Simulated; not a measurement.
# BiN2Ru2, r2SCAN +U with spin-orbit coupling: a self-consistent calculation at fixed positions

Program: an electronic-structure code (development build), plane waves with its own PAW datasets. The cell is a known structure type with other elements put in, at an estimated volume. It was generated, and needn't be a real material.

## Input

Lengths are in Å, energies in eV and positions fractional. Keys for the starting density, mixing and convergence are left out.

```yaml
crystal:
  lattice:
    - [0.0, 3.620916, 0.0]
    - [3.620916, 0.0, 0.0]
    - [1.810458, 1.810458, -6.05115]
  atoms:
    - { symbol: Bi, position: [0.0, 0.0, 0.0] }
    - { symbol: "N", position: [0.25, 0.75, 0.5] }
    - { symbol: "N", position: [0.75, 0.25, 0.5] }
    - { symbol: Ru, position: [0.344, 0.344, 0.312], spin: 2, spin_axis: [0.0, 1.0, 0.0] }
    - { symbol: Ru, position: [0.656, 0.656, 0.688], spin: 2, spin_axis: [0.0, 1.0, 0.0] }
kpoints:
  mp_grid: { grid: [5, 5, 3], shift: [0.5, 0.5, 0.5] }
magnetization:
  noncollinear: true
  spin_orbit: true
scf:
  occupations: { method: gaussian, width: 0.0109 }
hamiltonian:
  pseudopotentials: { kind: paw_fr }
  xc: r2scan
  hubbard:
    projectors: all-electron-ortho-atomic
    sites: [{ species: Ru, l: d, u: 4.32, j: 0.86 }]
basis:
  ecutwfc: 500
```

## Result

- Free energy: -24905.5532 eV per cell, -4981.1106 eV per atom (its zero depends on the PAW datasets)
- Energy extrapolated to zero smearing: -24905.5532 eV per cell
- Valence electrons: 57
- k-points at the start of the run: 75 (the crystal's symmetry wasn't imposed)
- Spin: spinor wavefunctions
- Total spin moment of the cell: about (0.0, 1.1, 0.0) μB

Electrons near each atom are the smooth valence density's integral over a sphere (radii in Å: Bi 1.40, N 1.02, Ru 1.40). The spheres may overlap, only waves up to 11 Å⁻¹ are summed, and the values aren't ionic charges. The spin moments are the program's own, under a smooth weight round each atom that overlaps its neighbours', so an atom can show some of a neighbour's spin and they needn't add up to the total.

| Atom | Electrons | Spin moment (x, y, z), μB |
|---|---|---|
| Bi 1 | 12.85 | 0.00, -0.08, 0.00 |
| N 2 | 4.73 | 0.00, -0.53, 0.00 |
| N 3 | 4.73 | 0.00, -0.53, 0.00 |
| Ru 4 | 15.09 | 0.00, 1.03, 0.00 |
| Ru 5 | 15.09 | 0.00, 1.03, 0.00 |

Eigenvalues of the Hubbard occupation matrices (spin and orbital together):

- Ru 4 4d: 0.27 0.28 0.29 0.75 0.79 0.79 0.89 0.91 0.94 0.97
- Ru 5 4d: 0.27 0.28 0.29 0.75 0.79 0.79 0.89 0.91 0.94 0.97

Long-wave Fourier components of the smooth valence density, as its integral over the cell times exp(-iG·r), in electrons:

| h k l | d, Å | Re | Im |
|---|---|---|---|
| 0 0 1 | 6.051 | -7.20 | 0.00 |
| 0 1 0 | 3.469 | -2.93 | 0.00 |
| 0 1 1 | 3.469 | -2.93 | 0.00 |
| 1 0 0 | 3.469 | -2.93 | 0.00 |
| 1 0 1 | 3.469 | -2.93 | 0.00 |
| 0 0 2 | 3.026 | 0.98 | 0.00 |
| 0 1 2 | 2.695 | 23.9 | 0.00 |
| 0 1 -1 | 2.695 | 23.9 | 0.00 |
| 1 0 2 | 2.695 | 23.9 | 0.00 |
| 1 0 -1 | 2.695 | 23.9 | 0.00 |
| 1 1 1 | 2.560 | 17.3 | 0.00 |
| 1 -1 0 | 2.560 | 17.3 | 0.00 |
| 1 1 0 | 2.358 | 5.34 | 0.00 |
| 1 1 2 | 2.358 | 5.34 | 0.00 |

This state isn't known to be the ground state.
